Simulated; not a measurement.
# NiSnF6Se4Si2, r2SCAN: a self-consistent calculation at fixed positions

Program: an electronic-structure code (development build), plane waves with its own PAW datasets. The cell is a stack of two films. It was generated, and needn't be a real material.

## Input

Lengths are in Å, energies in eV and positions fractional. Keys for the starting density, mixing and convergence are left out.

```yaml
crystal:
  lattice:
    - [5.950636, -0.002362, -0.090961]
    - [2.61873, -4.922678, -0.102382]
    - [-0.152481, 0.126249, 9.876518]
  atoms:
    - { symbol: Ni, position: [0.153442, 0.199571, 0.30923] }
    - { symbol: Sn, position: [0.814175, 0.835162, 0.129826] }
    - { symbol: F, position: [0.967184, 0.680995, 0.295204] }
    - { symbol: F, position: [0.068442, 0.051119, 0.135844] }
    - { symbol: F, position: [0.123189, 0.524914, 0.058303] }
    - { symbol: F, position: [0.363762, 0.707421, 0.348993] }
    - { symbol: F, position: [0.562127, 0.682181, 0.120147] }
    - { symbol: F, position: [0.523321, 0.193674, 0.197768] }
    - { symbol: Se, position: [0.834823, 0.932341, 0.637711] }
    - { symbol: Se, position: [0.489344, 0.637113, 0.802506] }
    - { symbol: Se, position: [0.104684, 0.324706, 0.915943] }
    - { symbol: Se, position: [0.169768, 0.297098, 0.487467] }
    - { symbol: Si, position: [0.907195, 0.678573, 0.428227] }
    - { symbol: Si, position: [0.794311, 0.728211, 0.854354] }
kpoints:
  mp_grid: { grid: [4, 4, 2], shift: [0.5, 0.0, 0.5] }
magnetization:
  spin_polarized: false
scf:
  occupations: { method: gaussian, width: 0.0116 }
  lower_state_search: "off"
hamiltonian:
  pseudopotentials: { kind: paw }
  xc: r2scan
basis:
  ecutwfc: 500
```

## Result

- Free energy: -39921.4568 eV per cell, -2851.5326 eV per atom (its zero depends on the PAW datasets)
- Energy extrapolated to zero smearing: -39921.4561 eV per cell
- Valence electrons: 146
- k-points at the start of the run: 16
- Spin: not polarised

Electrons near each atom are the smooth valence density's integral over a sphere (radii in Å: Ni 1.38, Sn 1.40, F 0.96, Se 1.40, Si 1.40). The spheres may overlap, only waves up to 11 Å⁻¹ are summed, and the values aren't ionic charges.

| Atom | Electrons |
|---|---|
| Ni 1 | 18.17 |
| Sn 2 | 12.61 |
| F 3 | 7.08 |
| F 4 | 6.69 |
| F 5 | 6.83 |
| F 6 | 6.59 |
| F 7 | 6.68 |
| F 8 | 6.67 |
| Se 9 | 14.89 |
| Se 10 | 15.01 |
| Se 11 | 15.27 |
| Se 12 | 16.05 |
| Si 13 | 6.33 |
| Si 14 | 3.58 |

Long-wave Fourier components of the smooth valence density, as its integral over the cell times exp(-iG·r), in electrons:

| h k l | d, Å | Re | Im |
|---|---|---|---|
| 0 0 1 | 9.871 | 6.73 | -22.7 |
| 1 0 0 | 5.252 | 26.6 | -16.4 |
| 0 0 2 | 4.935 | -12.4 | 1.41 |
| 1 1 0 | 4.926 | -32.5 | -4.85 |
| 0 1 0 | 4.920 | -2.62 | 0.25 |
| 1 0 -1 | 4.666 | 9.32 | 20.0 |
| 1 0 1 | 4.608 | -20.1 | -5.17 |
| 1 1 -1 | 4.479 | 2.63 | -19.6 |
| 0 1 -1 | 4.449 | -0.97 | 18.7 |
| 0 1 1 | 4.360 | -19.9 | 1.55 |
| 1 1 1 | 4.339 | -0.02 | 9.88 |
| 1 0 -2 | 3.624 | -18.0 | -8.74 |
| 1 0 2 | 3.570 | 51.2 | -9.67 |
| 1 1 -2 | 3.558 | -51.4 | 13.0 |

This state isn't known to be the ground state.
